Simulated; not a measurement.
# Rh4Ni8Mg2, a composed functional: a self-consistent calculation at fixed positions

Program: an electronic-structure code (development build), plane waves with its own PAW datasets. The cell is a known structure type with other elements put in, at an estimated volume. It was generated, and needn't be a real material.

## Input

Lengths are in Å, energies in eV and positions fractional. Keys for the starting density, mixing and convergence are left out.

```yaml
crystal:
  lattice:
    - [0.0, 4.441062, 4.441062]
    - [4.441062, 0.0, 4.441062]
    - [4.441062, 4.441062, 0.0]
  atoms:
    - { symbol: Rh, position: [0.625, 0.625, 0.625] }
    - { symbol: Rh, position: [0.125, 0.625, 0.625] }
    - { symbol: Rh, position: [0.625, 0.625, 0.125] }
    - { symbol: Rh, position: [0.625, 0.125, 0.625] }
    - { symbol: Ni, position: [0.38, 0.38, 0.38] }
    - { symbol: Ni, position: [0.39, 0.87, 0.87] }
    - { symbol: Ni, position: [0.38, 0.38, 0.86] }
    - { symbol: Ni, position: [0.87, 0.39, 0.87] }
    - { symbol: Ni, position: [0.86, 0.38, 0.38] }
    - { symbol: Ni, position: [0.87, 0.87, 0.87] }
    - { symbol: Ni, position: [0.38, 0.86, 0.38] }
    - { symbol: Ni, position: [0.87, 0.87, 0.39] }
    - { symbol: Mg, position: [0.0, 0.0, 0.0] }
    - { symbol: Mg, position: [0.25, 0.25, 0.25] }
kpoints:
  mp_grid: { grid: [4, 4, 4], shift: [0.0, 0.0, 0.0] }
magnetization:
  spin_polarized: false
scf:
  occupations: { method: fermi_dirac }
  lower_state_search: "off"
hamiltonian:
  pseudopotentials: { kind: paw }
  xc: { exchange: r2scan, correlation: pbe }
basis:
  ecutwfc: 500
```

## Result

- Free energy: -76244.0595 eV per cell, -5446.0042 eV per atom (its zero depends on the PAW datasets)
- Energy extrapolated to zero smearing: -76243.7679 eV per cell
- Valence electrons: 232
- k-points at the start of the run: 8
- Spin: not polarised

Electrons near each atom are the smooth valence density's integral over a sphere (radii in Å: Rh 1.40, Ni 1.38, Mg 1.40). The spheres may overlap, only waves up to 11 Å⁻¹ are summed, and the values aren't ionic charges.

| Atom | Electrons |
|---|---|
| Rh 1 | 17.20 |
| Rh 2 | 17.20 |
| Rh 3 | 17.20 |
| Rh 4 | 17.20 |
| Ni 5 | 18.55 |
| Ni 6 | 18.55 |
| Ni 7 | 18.55 |
| Ni 8 | 18.55 |
| Ni 9 | 18.55 |
| Ni 10 | 18.55 |
| Ni 11 | 18.55 |
| Ni 12 | 18.55 |
| Mg 13 | 10.80 |
| Mg 14 | 10.80 |

Long-wave Fourier components of the smooth valence density, as its integral over the cell times exp(-iG·r), in electrons:

| h k l | d, Å | Re | Im |
|---|---|---|---|
| 0 0 1 | 5.128 | -16.0 | 16.0 |
| 0 1 0 | 5.128 | -16.0 | 16.0 |
| 1 0 0 | 5.128 | -16.0 | 16.0 |
| 1 1 1 | 5.128 | -16.0 | -16.0 |
| 0 1 -1 | 3.140 | 15.0 | 0.00 |
| 1 0 -1 | 3.140 | 15.0 | 0.00 |
| 1 1 2 | 3.140 | 15.0 | 0.00 |
| 1 2 1 | 3.140 | 15.0 | 0.00 |
| 1 -1 0 | 3.140 | 15.0 | 0.00 |
| 2 1 1 | 3.140 | 15.0 | 0.00 |
| 1 1 -1 | 2.678 | 19.2 | -19.2 |
| 1 2 0 | 2.678 | 19.2 | 19.2 |
| 2 1 0 | 2.678 | 19.2 | 19.2 |
| 2 2 1 | 2.678 | 19.2 | -19.2 |

This state isn't known to be the ground state.
